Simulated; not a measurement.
# F6TiNa2, r2SCAN: a self-consistent calculation at fixed positions

Program: an electronic-structure code (development build), plane waves with its own PAW datasets. The cell is a known structure type with other elements put in, at an estimated volume. It was generated, and needn't be a real material.

## Input

Lengths are in Å, energies in eV and positions fractional. Keys for the starting density, mixing and convergence are left out.

```yaml
crystal:
  lattice:
    - [5.351616, 0.0, 0.0]
    - [-2.675808, 4.63464, 0.0]
    - [0.0, 0.0, 4.359951]
  atoms:
    - { symbol: F, position: [0.156, 0.844, 0.244] }
    - { symbol: F, position: [0.156, 0.312, 0.244] }
    - { symbol: F, position: [0.688, 0.844, 0.244] }
    - { symbol: F, position: [0.844, 0.156, 0.756] }
    - { symbol: F, position: [0.312, 0.156, 0.756] }
    - { symbol: F, position: [0.844, 0.688, 0.756] }
    - { symbol: Ti, position: [0.0, 0.0, 0.0] }
    - { symbol: Na, position: [0.3333, 0.6667, 0.7] }
    - { symbol: Na, position: [0.6667, 0.3333, 0.3] }
kpoints:
  mp_grid: { grid: [4, 4, 4], shift: [0.0, 0.0, 0.5] }
magnetization:
  spin_polarized: false
scf:
  occupations: { method: methfessel_paxton, width: 0.1778 }
  lower_state_search: "off"
hamiltonian:
  pseudopotentials: { kind: paw }
  xc: r2scan
basis:
  ecutwfc: 500
```

## Result

- Free energy: -10352.6450 eV per cell, -1150.2939 eV per atom (its zero depends on the PAW datasets)
- Energy extrapolated to zero smearing: -10352.6450 eV per cell
- Valence electrons: 72
- k-points at the start of the run: 20
- Spin: not polarised

Electrons near each atom are the smooth valence density's integral over a sphere (radii in Å: F 0.96, Ti 1.40, Na 1.40). The spheres may overlap, only waves up to 11 Å⁻¹ are summed, and the values aren't ionic charges.

| Atom | Electrons |
|---|---|
| F 1 | 6.79 |
| F 2 | 6.79 |
| F 3 | 6.79 |
| F 4 | 6.79 |
| F 5 | 6.79 |
| F 6 | 6.79 |
| Ti 7 | 13.60 |
| Na 8 | 8.14 |
| Na 9 | 8.14 |

Long-wave Fourier components of the smooth valence density, as its integral over the cell times exp(-iG·r), in electrons:

| h k l | d, Å | Re | Im |
|---|---|---|---|
| 0 1 0 | 4.635 | 10.9 | 0.00 |
| 1 0 0 | 4.635 | 10.9 | 0.00 |
| 1 -1 0 | 4.635 | 10.9 | 0.00 |
| 0 0 1 | 4.360 | 5.64 | 0.00 |
| 0 1 1 | 3.176 | 6.98 | 0.00 |
| 0 1 -1 | 3.176 | 12.6 | 0.00 |
| 1 0 1 | 3.176 | 12.6 | 0.00 |
| 1 0 -1 | 3.176 | 6.98 | 0.00 |
| 1 -1 1 | 3.176 | 6.99 | 0.00 |
| 1 -1 -1 | 3.176 | 12.6 | 0.00 |
| 1 1 0 | 2.676 | 9.23 | 0.00 |
| 1 -2 0 | 2.676 | 9.23 | 0.00 |
| 2 -1 0 | 2.676 | 9.23 | 0.00 |
| 0 2 0 | 2.317 | -13.9 | 0.00 |

This state isn't known to be the ground state.
